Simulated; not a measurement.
# O8Ag6As2, r2SCAN: a self-consistent calculation at fixed positions

Program: an electronic-structure code (development build), plane waves with its own PAW datasets. The cell is disordered. It was generated, and needn't be a real material.

## Input

Lengths are in Å, energies in eV and positions fractional. Keys for the starting density, mixing and convergence are left out.

```yaml
crystal:
  lattice:
    - [6.846582, 0.345344, -0.051814]
    - [-0.677084, 6.928108, -1.075691]
    - [1.162199, 0.682629, 4.986936]
  atoms:
    - { symbol: O, position: [0.215381, 0.651837, 0.663985] }
    - { symbol: O, position: [0.743086, 0.927238, 0.681059] }
    - { symbol: O, position: [0.278656, 0.3274, 0.255846] }
    - { symbol: O, position: [0.328295, 0.964299, 0.771927] }
    - { symbol: O, position: [0.466293, 0.107841, 0.479729] }
    - { symbol: O, position: [0.353799, 0.577512, 0.924472] }
    - { symbol: O, position: [0.513112, 0.767934, 0.667756] }
    - { symbol: O, position: [0.841471, 0.367962, 0.641706] }
    - { symbol: Ag, position: [0.200529, 0.937495, 0.309909] }
    - { symbol: Ag, position: [0.93328, 0.503842, 0.050462] }
    - { symbol: Ag, position: [0.557463, 0.196574, 0.922731] }
    - { symbol: Ag, position: [0.601138, 0.774463, 0.103026] }
    - { symbol: Ag, position: [0.824869, 0.125694, 0.291295] }
    - { symbol: Ag, position: [0.55124, 0.448082, 0.467523] }
    - { symbol: As, position: [0.001453, 0.877296, 0.874023] }
    - { symbol: As, position: [0.188475, 0.252448, 0.711538] }
kpoints:
  mp_grid: { grid: [3, 3, 4], shift: [0.5, 0.5, 0.5] }
magnetization:
  spin_polarized: false
scf:
  occupations: { method: fermi_dirac }
  lower_state_search: "off"
hamiltonian:
  pseudopotentials: { kind: paw }
  xc: r2scan
basis:
  ecutwfc: 500
```

## Result

- Free energy: -59870.0591 eV per cell, -3741.8787 eV per atom (its zero depends on the PAW datasets)
- Energy extrapolated to zero smearing: -59869.9005 eV per cell
- Valence electrons: 192
- k-points at the start of the run: 18
- Spin: not polarised

Electrons near each atom are the smooth valence density's integral over a sphere (radii in Å: O 0.95, Ag 1.40, As 1.40). The spheres may overlap, only waves up to 11 Å⁻¹ are summed, and the values aren't ionic charges.

| Atom | Electrons |
|---|---|
| O 1 | 5.33 |
| O 2 | 5.39 |
| O 3 | 5.35 |
| O 4 | 5.40 |
| O 5 | 5.43 |
| O 6 | 5.29 |
| O 7 | 5.28 |
| O 8 | 5.40 |
| Ag 9 | 17.82 |
| Ag 10 | 17.82 |
| Ag 11 | 17.86 |
| Ag 12 | 17.85 |
| Ag 13 | 17.88 |
| Ag 14 | 17.87 |
| As 15 | 13.75 |
| As 16 | 13.49 |

Long-wave Fourier components of the smooth valence density, as the integral over the cell of the density times exp(-iG·r), in electrons:

| h k l | d, Å | Re | Im |
|---|---|---|---|
| 0 1 0 | 7.033 | 13.2 | -10.4 |
| 1 0 0 | 6.676 | -13.1 | 4.39 |
| 0 0 1 | 5.032 | 11.3 | -0.04 |
| 1 -1 0 | 4.936 | 0.28 | -9.22 |
| 1 1 0 | 4.754 | 8.96 | -3.42 |
| 1 0 1 | 4.533 | 24.5 | 9.69 |
| 0 1 -1 | 4.151 | -2.73 | 20.7 |
| 0 1 1 | 4.036 | -0.45 | 11.1 |
| 1 -1 1 | 3.904 | -10.4 | 2.28 |
| 1 1 1 | 3.723 | -40.0 | -3.35 |
| 1 0 -1 | 3.647 | -1.90 | 13.5 |
| 0 2 0 | 3.517 | 1.73 | 13.0 |
| 2 0 0 | 3.338 | 7.82 | -11.4 |
| 1 1 -1 | 3.239 | -10.9 | 20.1 |

This state isn't known to be the ground state.
